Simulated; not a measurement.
# Ni3Si, a composed functional: a self-consistent calculation at fixed positions

Program: an electronic-structure code (development build), plane waves with its own PAW datasets. The cell is a known structure type with other elements put in, at an estimated volume. It was generated, and needn't be a real material.

## Input

Lengths are in Å, energies in eV and positions fractional. Keys for the starting density, mixing and convergence are left out.

```yaml
crystal:
  lattice:
    - [0.0, 3.587611, 0.0]
    - [3.587611, 0.0, 0.0]
    - [1.793806, 1.793806, -3.658915]
  atoms:
    - { symbol: Ni, position: [0.5, 0.5, 0.0], spin: 2.0 }
    - { symbol: Si, position: [0.0, 0.0, 0.0] }
    - { symbol: Ni, position: [0.75, 0.25, 0.5], spin: -2.0 }
    - { symbol: Ni, position: [0.25, 0.75, 0.5], spin: 2.0 }
kpoints:
  mp_grid: { grid: [6, 6, 5], shift: [0, 0, 0] }
magnetization:
  spin_polarized: true
scf:
  occupations: { method: fermi_dirac, width: 0.0203 }
hamiltonian:
  pseudopotentials: { kind: paw }
  xc:
    exchange: pbe
    correlation: pbe
    exx: { coeff: 0.176, omega: 0.293 }
basis:
  ecutwfc: 420
```

## Result

- Free energy: -18152.1297 eV per cell, -4538.0324 eV per atom (its zero depends on the PAW datasets)
- Energy extrapolated to zero smearing: -18152.1288 eV per cell
- Valence electrons: 58
- k-points at the start of the run: 55
- Spin: collinear
- Total spin moment of the cell: about 1.6 μB

Electrons near each atom are the smooth valence density's integral over a sphere (radii in Å: Ni 1.38, Si 1.40). The spheres may overlap, only waves up to 11 Å⁻¹ are summed, and the values aren't ionic charges. The spin moments are the program's own, from other spheres that don't overlap.

| Atom | Electrons | Spin moment, μB |
|---|---|---|
| Ni 1 | 17.88 | 0.66 |
| Si 2 | 3.53 | -0.01 |
| Ni 3 | 17.87 | 0.52 |
| Ni 4 | 17.87 | 0.52 |

Long-wave Fourier components of the smooth valence density, as its integral over the cell times exp(-iG·r), in electrons:

| h k l | d, Å | Re | Im |
|---|---|---|---|
| 0 0 1 | 3.659 | -13.2 | 0.00 |
| 0 1 0 | 3.221 | -12.8 | 0.00 |
| 0 1 1 | 3.221 | -12.8 | 0.00 |
| 1 0 0 | 3.221 | -12.8 | 0.00 |
| 1 0 1 | 3.221 | -12.8 | 0.00 |
| 1 -1 0 | 2.537 | -11.9 | 0.00 |
| 1 1 1 | 2.537 | -11.9 | 0.00 |
| 1 1 0 | 2.085 | 32.6 | 0.00 |
| 1 -1 1 | 2.085 | 32.6 | 0.00 |
| 1 -1 -1 | 2.085 | 32.6 | 0.00 |
| 1 1 2 | 2.085 | 32.6 | 0.00 |
| 0 1 2 | 2.017 | -10.6 | 0.00 |
| 0 1 -1 | 2.017 | -10.6 | 0.00 |
| 1 0 2 | 2.017 | -10.6 | 0.00 |

This state isn't known to be the ground state.
